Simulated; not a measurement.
# Ge3Ni2Tb2, PBE: a self-consistent calculation at fixed positions

Program: an electronic-structure code (development build), plane waves with its own PAW datasets. The cell is a crystal's, with a point defect. It was generated, and needn't be a real material.

## Input

Lengths are in Å, energies in eV and positions fractional. Keys for the starting density, mixing and convergence are left out.

```yaml
crystal:
  lattice:
    - [4.053261, -0.000126, 0.031395]
    - [2.026882, -8.47189, -0.152166]
    - [-0.030808, -0.082729, -4.041971]
  atoms:
    - { symbol: Ge, position: [0.553162, 0.909154, 0.247222], spin: 0.0 }
    - { symbol: Ge, position: [0.742597, 0.508785, 0.754428], spin: 0.0 }
    - { symbol: Ge, position: [0.262347, 0.501196, 0.244423], spin: 0.0 }
    - { symbol: Ni, position: [0.305685, 0.369606, 0.777967], spin: 2.0 }
    - { symbol: Ni, position: [0.694646, 0.625944, 0.22664], spin: -2.0 }
    - { symbol: Tb, position: [0.090109, 0.794103, 0.741248], spin: 6.0 }
    - { symbol: Tb, position: [0.905917, 0.206348, 0.263628], spin: -6.0 }
kpoints:
  mp_grid: { grid: [5, 2, 5], shift: [0.0, 0.0, 0.5] }
magnetization:
  spin_polarized: true
scf:
  occupations: { method: fermi_dirac, width: 0.0413 }
hamiltonian:
  pseudopotentials: { kind: paw }
  xc: pbe
basis:
  ecutwfc: 420
```

## Result

- Free energy: -44454.9856 eV per cell, -6350.7122 eV per atom (its zero depends on the PAW datasets)
- Energy extrapolated to zero smearing: -44454.9549 eV per cell
- Valence electrons: 116
- k-points at the start of the run: 26
- Spin: collinear
- Total spin moment of the cell: about 0.0 μB

Electrons near each atom are the smooth valence density's integral over a sphere (radii in Å: Ge 1.40, Ni 1.38, Tb 1.40). The spheres may overlap, only waves up to 11 Å⁻¹ are summed, and the values aren't ionic charges. The spin moments are the program's own, from other spheres that don't overlap.

| Atom | Electrons | Spin moment, μB |
|---|---|---|
| Ge 1 | 12.93 | -0.01 |
| Ge 2 | 13.37 | 0.00 |
| Ge 3 | 13.37 | 0.00 |
| Ni 4 | 17.93 | 0.00 |
| Ni 5 | 18.22 | 0.01 |
| Tb 6 | 16.77 | 5.82 |
| Tb 7 | 16.68 | -5.79 |

Long-wave Fourier components of the smooth valence density, as its integral over the cell times exp(-iG·r), in electrons:

| h k l | d, Å | Re | Im |
|---|---|---|---|
| 0 1 0 | 8.467 | -29.7 | 7.67 |
| 0 2 0 | 4.233 | 1.82 | 9.11 |
| 0 0 1 | 4.039 | 3.90 | -11.3 |
| 1 1 0 | 3.942 | -2.75 | -2.55 |
| 1 0 0 | 3.941 | 0.67 | 3.94 |
| 0 1 1 | 3.704 | -3.29 | -8.59 |
| 0 1 -1 | 3.590 | -5.50 | 8.74 |
| 1 2 0 | 3.293 | 9.16 | -6.64 |
| 1 -1 0 | 3.291 | 14.0 | 7.48 |
| 0 2 1 | 2.983 | -27.2 | -4.18 |
| 0 2 -1 | 2.865 | 30.2 | 5.36 |
| 1 0 -1 | 2.856 | -24.0 | -9.78 |
| 1 1 -1 | 2.829 | 18.2 | -7.08 |
| 0 3 0 | 2.822 | -16.1 | 11.8 |

This state isn't known to be the ground state. An open f shell has many self-consistent states, and a run often ends in a higher one.
